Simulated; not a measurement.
# Fe2Sb2, PBEsol +U: a self-consistent calculation at fixed positions

Program: an electronic-structure code (development build), plane waves with its own PAW datasets. The cell is a known structure type with other elements put in, at an estimated volume. It was generated, and needn't be a real material.

## Input

Lengths are in Å, energies in eV and positions fractional. Keys for the starting density, mixing and convergence are left out.

```yaml
crystal:
  lattice:
    - [5.60598313, 2.80299157, 2.80299157]
    - [2.80299157, 5.60598313, 2.80299157]
    - [2.80299157, 2.80299157, 5.60598313]
  symmetry: { detect: false, time_reversal: true }
  atoms:
    - { symbol: Fe, position: [0.0, 0.0, 0.0], spin: 5.0 }
    - { symbol: Fe, position: [0.5, 0.5, 0.5], spin: 5.0 }
    - { symbol: Sb, position: [0.25, 0.25, 0.25] }
    - { symbol: Sb, position: [0.75, 0.75, 0.75] }
kpoints:
  mp_grid: { grid: [5, 5, 5], shift: [0.0, 0.0, 0.0] }
magnetization:
  spin_polarized: true
scf:
  occupations: { method: fermi_dirac, width: 0.0424 }
hamiltonian:
  pseudopotentials: { kind: paw }
  xc: pbesol
  hubbard:
    projectors: all-electron-ortho-atomic
    sites: [{ species: Fe, l: d, u_eff: 5.05 }]
basis:
  ecutwfc: 420
```

## Result

- Free energy: -21707.5726 eV per cell, -5426.8932 eV per atom (its zero depends on the PAW datasets)
- Energy extrapolated to zero smearing: -21707.5643 eV per cell
- Valence electrons: 62
- k-points at the start of the run: 63
- Spin: collinear
- Total spin moment of the cell: about 6.4 μB

Electrons near each atom are the smooth valence density's integral over a sphere (radii in Å: Fe 1.40, Sb 1.40). The spheres may overlap, only waves up to 11 Å⁻¹ are summed, and the values aren't ionic charges. The spin moments are the program's own, from other spheres that don't overlap.

| Atom | Electrons | Spin moment, μB |
|---|---|---|
| Fe 1 | 15.17 | 3.31 |
| Fe 2 | 15.17 | 3.31 |
| Sb 3 | 13.16 | -0.14 |
| Sb 4 | 13.16 | -0.14 |

Long-wave Fourier components of the smooth valence density, as its integral over the cell times exp(-iG·r), in electrons:

| h k l | d, Å | Re | Im |
|---|---|---|---|
| 1 0 0 | 3.381 | -0.04 | 0.00 |
| 0 0 1 | 3.381 | 0.04 | 0.00 |
| 2 2 2 | 3.237 | 4.76 | 0.00 |
| 1 1 0 | 3.237 | 4.77 | 0.00 |
| 0 1 1 | 3.237 | 4.77 | 0.00 |
| 1 0 1 | 3.237 | 4.77 | 0.00 |
| 2 1 1 | 2.803 | 38.5 | 0.00 |
| 1 2 1 | 2.803 | 38.3 | 0.00 |
| 1 1 2 | 2.803 | 38.5 | 0.00 |
| 3 2 2 | 2.158 | -0.15 | 0.00 |
| 2 2 3 | 2.158 | 0.15 | 0.00 |
| 3 2 3 | 1.982 | 28.3 | 0.00 |
| 3 3 2 | 1.982 | 28.2 | 0.00 |
| 2 3 3 | 1.982 | 28.2 | 0.00 |

This state isn't known to be the ground state.
